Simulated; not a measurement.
# Dy3C6Ni3, a composed functional: a self-consistent calculation at fixed positions

Program: an electronic-structure code (development build), plane waves with its own PAW datasets. The cell is a slab in vacuum. It was generated, and needn't be a real material.

## Input

Lengths are in Å, energies in eV and positions fractional. Keys for the starting density, mixing and convergence are left out.

```yaml
crystal:
  lattice:
    - [3.678859, 0.0, 0.0]
    - [0.109442, -3.645549, 0.0]
    - [0.0, 0.0, 26.61670075]
  atoms:
    - { symbol: Dy, position: [0.018619, 0.234062, 0.38874361] }
    - { symbol: Dy, position: [0.156844, 0.536495, 0.51848394] }
    - { symbol: Dy, position: [0.177017, 0.875567, 0.6559877] }
    - { symbol: C, position: [0.530448, 0.769856, 0.41157912] }
    - { symbol: C, position: [0.660636, 0.039558, 0.54006937] }
    - { symbol: C, position: [0.708472, 0.390419, 0.68065163] }
    - { symbol: C, position: [0.550695, 0.1359, 0.31934837] }
    - { symbol: C, position: [0.587699, 0.567187, 0.45173614] }
    - { symbol: C, position: [0.638449, 0.811, 0.59069114] }
    - { symbol: Ni, position: [0.513681, 0.741252, 0.33800905] }
    - { symbol: Ni, position: [0.554719, 0.092058, 0.47222883] }
    - { symbol: Ni, position: [0.600227, 0.371531, 0.60885609] }
kpoints:
  mp_grid: { grid: [5, 5, 1], shift: [0.5, 0.5, 0.0] }
magnetization:
  spin_polarized: false
scf:
  occupations: { method: fermi_dirac }
  lower_state_search: "off"
hamiltonian:
  pseudopotentials: { kind: paw }
  xc:
    exchange: { pbe: { weight: 1.0, kappa: 0.455, mu: 0.2497 } }
    correlation: { pbe: { weight: 1.0, beta: 0.0329 } }
efield:
  axis: 3
  dipole_correction: true
  amplitude: -0.289
basis:
  ecutwfc: 420
```

## Result

- Free energy: -50990.5148 eV per cell, -4249.2096 eV per atom (its zero depends on the PAW datasets)
- Energy extrapolated to zero smearing: -50989.4300 eV per cell
- Valence electrons: 138
- k-points at the start of the run: 13
- Spin: not polarised

Electrons near each atom are the smooth valence density's integral over a sphere (radii in Å: Dy 1.40, C 1.06, Ni 1.38). The spheres may overlap, only waves up to 11 Å⁻¹ are summed, and the values aren't ionic charges.

| Atom | Electrons |
|---|---|
| Dy 1 | 18.03 |
| Dy 2 | 18.12 |
| Dy 3 | 17.99 |
| C 4 | 4.35 |
| C 5 | 3.91 |
| C 6 | 3.43 |
| C 7 | 4.00 |
| C 8 | 4.47 |
| C 9 | 4.12 |
| Ni 10 | 18.61 |
| Ni 11 | 18.85 |
| Ni 12 | 18.66 |

Long-wave Fourier components of the smooth valence density, as its integral over the cell times exp(-iG·r), in electrons:

| h k l | d, Å | Re | Im |
|---|---|---|---|
| 0 0 1 | 26.617 | -105 | -1.13 |
| 0 0 2 | 13.308 | 32.0 | 1.47 |
| 0 0 3 | 8.872 | 23.5 | -1.25 |
| 0 0 4 | 6.654 | -28.6 | 1.74 |
| 0 0 5 | 5.323 | -2.65 | -3.73 |
| 0 0 6 | 4.436 | 31.8 | 6.20 |
| 0 0 7 | 3.802 | -34.8 | -6.77 |
| 1 0 0 | 3.677 | -23.8 | -1.40 |
| 0 1 0 | 3.646 | 0.12 | -3.08 |
| 1 0 1 | 3.643 | 22.0 | 7.40 |
| 1 0 -1 | 3.643 | 12.7 | -6.28 |
| 0 1 1 | 3.612 | 2.36 | 3.30 |
| 0 1 -1 | 3.612 | 1.76 | 11.2 |
| 1 0 2 | 3.544 | -8.30 | -1.91 |

This state isn't known to be the ground state.
